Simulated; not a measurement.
# Br5, r2SCAN: a self-consistent calculation at fixed positions

Program: an electronic-structure code (development build), plane waves with its own PAW datasets. The system is an isolated atom, molecule or cluster in a periodic box.

## Input

Lengths are in Å, energies in eV and positions fractional. Keys for the starting density, mixing and convergence are left out.

```yaml
crystal:
  lattice:
    - [11.656861, 0.0, 0.0]
    - [0.0, 11.656861, 0.0]
    - [0.0, 0.0, 11.656861]
  atoms:
    - { symbol: Br, position: [0.5, 0.5, 0.5] }
    - { symbol: Br, position: [0.609900524, 0.609900524, 0.609900524] }
    - { symbol: Br, position: [0.609900524, 0.390099476, 0.390099476] }
    - { symbol: Br, position: [0.390099476, 0.609900524, 0.390099476] }
    - { symbol: Br, position: [0.390099476, 0.390099476, 0.609900524] }
kpoints:
  mp_grid: { grid: [1, 1, 1], shift: [0.0, 0.0, 0.0] }
magnetization:
  spin_polarized: false
scf:
  occupations: { method: fermi_dirac }
  lower_state_search: "off"
hamiltonian:
  pseudopotentials: { kind: paw }
  xc: r2scan
total_charge: 1
basis:
  ecutwfc: 500
```

## Result

- Free energy: -13953.4939 eV per cell, -2790.6988 eV per atom (its zero depends on the PAW datasets)
- Energy extrapolated to zero smearing: -13953.4938 eV per cell
- Valence electrons: 34
- k-points at the start of the run: 1
- Spin: not polarised

Electrons near each atom are the smooth valence density's integral over a sphere (radii in Å: Br 1.40). The spheres may overlap, only waves up to 11 Å⁻¹ are summed, and the values aren't ionic charges.

| Atom | Electrons |
|---|---|
| Br 1 | 6.60 |
| Br 2 | 6.09 |
| Br 3 | 6.09 |
| Br 4 | 6.09 |
| Br 5 | 6.09 |

Long-wave Fourier components of the smooth valence density, as its integral over the cell times exp(-iG·r), in electrons:

| h k l | d, Å | Re | Im |
|---|---|---|---|
| 0 0 1 | 11.657 | -26.2 | 0.00 |
| 0 1 0 | 11.657 | -26.2 | 0.00 |
| 1 0 0 | 11.657 | -26.2 | 0.00 |
| 0 1 1 | 8.243 | 20.4 | 0.00 |
| 0 1 -1 | 8.243 | 20.4 | 0.00 |
| 1 0 1 | 8.243 | 20.4 | 0.00 |
| 1 0 -1 | 8.243 | 20.4 | 0.00 |
| 1 1 0 | 8.243 | 20.4 | 0.00 |
| 1 -1 0 | 8.243 | 20.4 | 0.00 |
| 1 1 1 | 6.730 | -16.1 | -5.73 |
| 1 1 -1 | 6.730 | -16.1 | 5.73 |
| 1 -1 1 | 6.730 | -16.1 | 5.73 |
| 1 -1 -1 | 6.730 | -16.1 | -5.73 |
| 0 0 2 | 5.828 | 9.45 | 0.00 |

This state isn't known to be the ground state.
